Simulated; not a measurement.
# YbP2Ni2, revPBE: a self-consistent calculation at fixed positions

Program: an electronic-structure code (development build), plane waves with its own PAW datasets. The cell matches entry 1538727 of the Crystallography Open Database, at 1.038 times its volume per atom.

## Input

Lengths are in Å, energies in eV and positions fractional. Keys for the starting density, mixing and convergence are left out.

```yaml
crystal:
  lattice:
    - [-1.94070569, 1.94070569, 4.7210186]
    - [1.94070569, -1.94070569, 4.7210186]
    - [1.94070569, 1.94070569, -4.7210186]
  atoms:
    - { symbol: Yb, position: [0.0, 0.0, 0.0], spin: 1.0 }
    - { symbol: P, position: [0.375, 0.375, 0.0] }
    - { symbol: P, position: [0.625, 0.625, 0.0] }
    - { symbol: Ni, position: [0.75, 0.25, 0.5], spin: 2.0 }
    - { symbol: Ni, position: [0.25, 0.75, 0.5], spin: 2.0 }
kpoints:
  mp_grid: { grid: [5, 5, 7], shift: [0.5, 0.5, 0.5] }
magnetization:
  spin_polarized: true
scf:
  occupations: { method: fermi_dirac }
hamiltonian:
  pseudopotentials: { kind: paw }
  xc: revpbe
basis:
  ecutwfc: 420
```

## Result

- Free energy: -27010.8689 eV per cell, -5402.1738 eV per atom (its zero depends on the PAW datasets)
- Energy extrapolated to zero smearing: -27010.7978 eV per cell
- Valence electrons: 70
- k-points at the start of the run: 54
- Spin: collinear, with every site's spin moment under 0.01 μB

Electrons near each atom are the smooth valence density's integral over a sphere (radii in Å: Yb 1.40, P 1.39, Ni 1.38). The spheres may overlap, only waves up to 11 Å⁻¹ are summed, and the values aren't ionic charges.

| Atom | Electrons |
|---|---|
| Yb 1 | 22.13 |
| P 2 | 4.98 |
| P 3 | 4.98 |
| Ni 4 | 18.17 |
| Ni 5 | 18.17 |

Long-wave Fourier components of the smooth valence density, as its integral over the cell times exp(-iG·r), in electrons:

| h k l | d, Å | Re | Im |
|---|---|---|---|
| 1 1 -1 | 4.721 | -11.7 | 0.00 |
| 1 0 -1 | 3.590 | 14.6 | 0.00 |
| 0 1 0 | 3.590 | 14.6 | 0.00 |
| 0 1 -1 | 3.590 | 14.6 | 0.00 |
| 1 0 0 | 3.590 | 14.6 | 0.00 |
| 0 0 1 | 2.745 | -7.73 | 0.00 |
| 1 -1 0 | 2.745 | -7.73 | 0.00 |
| 2 1 -2 | 2.445 | 15.7 | 0.00 |
| 1 2 -2 | 2.445 | 15.7 | 0.00 |
| 1 2 -1 | 2.445 | 15.7 | 0.00 |
| 2 1 -1 | 2.445 | 15.7 | 0.00 |
| 2 0 -1 | 2.373 | 37.8 | 0.00 |
| 0 2 -1 | 2.373 | 37.8 | 0.00 |
| 1 1 -2 | 2.373 | 37.7 | 0.00 |

This state isn't known to be the ground state.
